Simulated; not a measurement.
# Se4Hg4Sb4, r2SCAN: a self-consistent calculation at fixed positions

Program: an electronic-structure code (development build), plane waves with its own PAW datasets. The cell is a known structure type with other elements put in, then strained and with its atoms displaced. It was generated, and needn't be a real material.

## Input

Lengths are in Å, energies in eV and positions fractional. Keys for the starting density, mixing and convergence are left out.

```yaml
crystal:
  lattice:
    - [8.519273, -0.248231, 0.041278]
    - [-0.117642, 4.148607, -0.033226]
    - [-0.590331, -0.058827, 9.326632]
  atoms:
    - { symbol: Se, position: [0.09824, 0.032531, 0.175764] }
    - { symbol: Se, position: [0.399038, 0.540013, 0.313722] }
    - { symbol: Se, position: [0.903668, 0.953538, 0.821328] }
    - { symbol: Se, position: [0.603298, 0.461017, 0.684669] }
    - { symbol: Hg, position: [0.277664, 0.48629, 0.91883] }
    - { symbol: Hg, position: [0.224512, 0.990364, 0.581164] }
    - { symbol: Hg, position: [0.716247, 0.508875, 0.080092] }
    - { symbol: Hg, position: [0.772157, 0.016786, 0.418981] }
    - { symbol: Sb, position: [0.354433, 0.127447, 0.138522] }
    - { symbol: Sb, position: [0.14179, 0.633038, 0.35995] }
    - { symbol: Sb, position: [0.645922, 0.873525, 0.861943] }
    - { symbol: Sb, position: [0.857325, 0.356429, 0.63766] }
kpoints:
  mp_grid: { grid: [2, 4, 2], shift: [0.0, 0.0, 0.0] }
magnetization:
  spin_polarized: false
scf:
  occupations: { method: fermi_dirac, width: 0.115 }
  lower_state_search: "off"
hamiltonian:
  pseudopotentials: { kind: paw }
  xc: r2scan
basis:
  ecutwfc: 500
```

## Result

- Free energy: -103213.5161 eV per cell, -8601.1263 eV per atom (its zero depends on the PAW datasets)
- Energy extrapolated to zero smearing: -103213.4059 eV per cell
- Valence electrons: 204
- k-points at the start of the run: 12
- Spin: not polarised

Electrons near each atom are the smooth valence density's integral over a sphere (radii in Å: Se 1.40, Hg 1.40, Sb 1.40). The spheres may overlap, only waves up to 11 Å⁻¹ are summed, and the values aren't ionic charges.

| Atom | Electrons |
|---|---|
| Se 1 | 15.40 |
| Se 2 | 15.40 |
| Se 3 | 15.39 |
| Se 4 | 15.41 |
| Hg 5 | 18.58 |
| Hg 6 | 18.60 |
| Hg 7 | 18.58 |
| Hg 8 | 18.62 |
| Sb 9 | 13.50 |
| Sb 10 | 13.40 |
| Sb 11 | 13.48 |
| Sb 12 | 13.43 |

Long-wave Fourier components of the smooth valence density, as its integral over the cell times exp(-iG·r), in electrons:

| h k l | d, Å | Re | Im |
|---|---|---|---|
| 0 0 1 | 9.329 | 1.57 | 0.03 |
| 1 0 0 | 8.494 | -0.58 | 0.01 |
| 1 0 -1 | 6.473 | 16.2 | -1.32 |
| 1 0 1 | 6.104 | -39.0 | 0.17 |
| 0 0 2 | 4.664 | -8.49 | -0.44 |
| 2 0 0 | 4.247 | -52.9 | -1.96 |
| 1 0 -2 | 4.194 | 1.59 | 0.21 |
| 0 1 0 | 4.143 | 1.09 | -0.52 |
| 1 0 2 | 3.990 | -0.67 | 0.43 |
| 2 0 -1 | 3.954 | 1.53 | -0.27 |
| 1 -1 0 | 3.812 | 30.4 | -0.48 |
| 0 1 -1 | 3.809 | -13.7 | 0.63 |
| 2 0 1 | 3.782 | 0.68 | -0.97 |
| 0 1 1 | 3.764 | -12.1 | 1.30 |

This state isn't known to be the ground state.
